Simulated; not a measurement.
# GeS, r2SCAN: a self-consistent calculation at fixed positions

Program: an electronic-structure code (development build), plane waves with its own PAW datasets. The cell is a known structure type with other elements put in, at an estimated volume, with no exact symmetry. It was generated, and needn't be a real material.

## Input

Lengths are in Å, energies in eV and positions fractional. Keys for the starting density, mixing and convergence are left out.

```yaml
crystal:
  lattice:
    - [-0.0360044, 2.65762172, 2.47678065]
    - [2.74701241, -0.10981857, 2.55059482]
    - [2.6967192, 2.68114269, -0.05952536]
  atoms:
    - { symbol: Ge, position: [0.965383, 0.047037, 0.011335] }
    - { symbol: S, position: [0.479702, 0.480327, 0.4804] }
kpoints:
  mp_grid: { grid: [6, 6, 6], shift: [0.0, 0.5, 0.0] }
magnetization:
  spin_polarized: false
scf:
  occupations: { method: fermi_dirac, width: 0.0534 }
  lower_state_search: "off"
hamiltonian:
  pseudopotentials: { kind: paw }
  xc: r2scan
basis:
  ecutwfc: 500
```

## Result

- Free energy: -5208.9037 eV per cell, -2604.4519 eV per atom (its zero depends on the PAW datasets)
- Energy extrapolated to zero smearing: -5208.9029 eV per cell
- Valence electrons: 20
- k-points at the start of the run: 108
- Spin: not polarised

Electrons near each atom are the smooth valence density's integral over a sphere (radii in Å: Ge 1.40, S 1.32). The spheres may overlap, only waves up to 11 Å⁻¹ are summed, and the values aren't ionic charges.

| Atom | Electrons |
|---|---|
| Ge 1 | 12.74 |
| S 2 | 5.37 |

Long-wave Fourier components of the smooth valence density, as the integral over the cell of the density times exp(-iG·r), in electrons:

| h k l | d, Å | Re | Im |
|---|---|---|---|
| 0 1 0 | 3.166 | 6.62 | -3.20 |
| 0 0 1 | 3.092 | 7.00 | -1.02 |
| 1 0 0 | 3.047 | 6.79 | 1.75 |
| 1 1 1 | 2.998 | 7.08 | -2.34 |
| 0 1 1 | 2.739 | 10.7 | -2.66 |
| 1 0 1 | 2.721 | 11.1 | 1.87 |
| 1 1 0 | 2.541 | 10.5 | -0.15 |
| 1 -1 0 | 1.961 | 6.99 | 3.51 |
| 0 1 -1 | 1.906 | 7.44 | -1.54 |
| 1 1 2 | 1.901 | 7.37 | -1.23 |
| 1 2 1 | 1.867 | 6.66 | -2.68 |
| 1 0 -1 | 1.859 | 7.10 | 1.96 |
| 2 1 1 | 1.812 | 7.07 | 0.68 |
| 1 -1 1 | 1.670 | 5.49 | 2.73 |

This state isn't known to be the ground state.
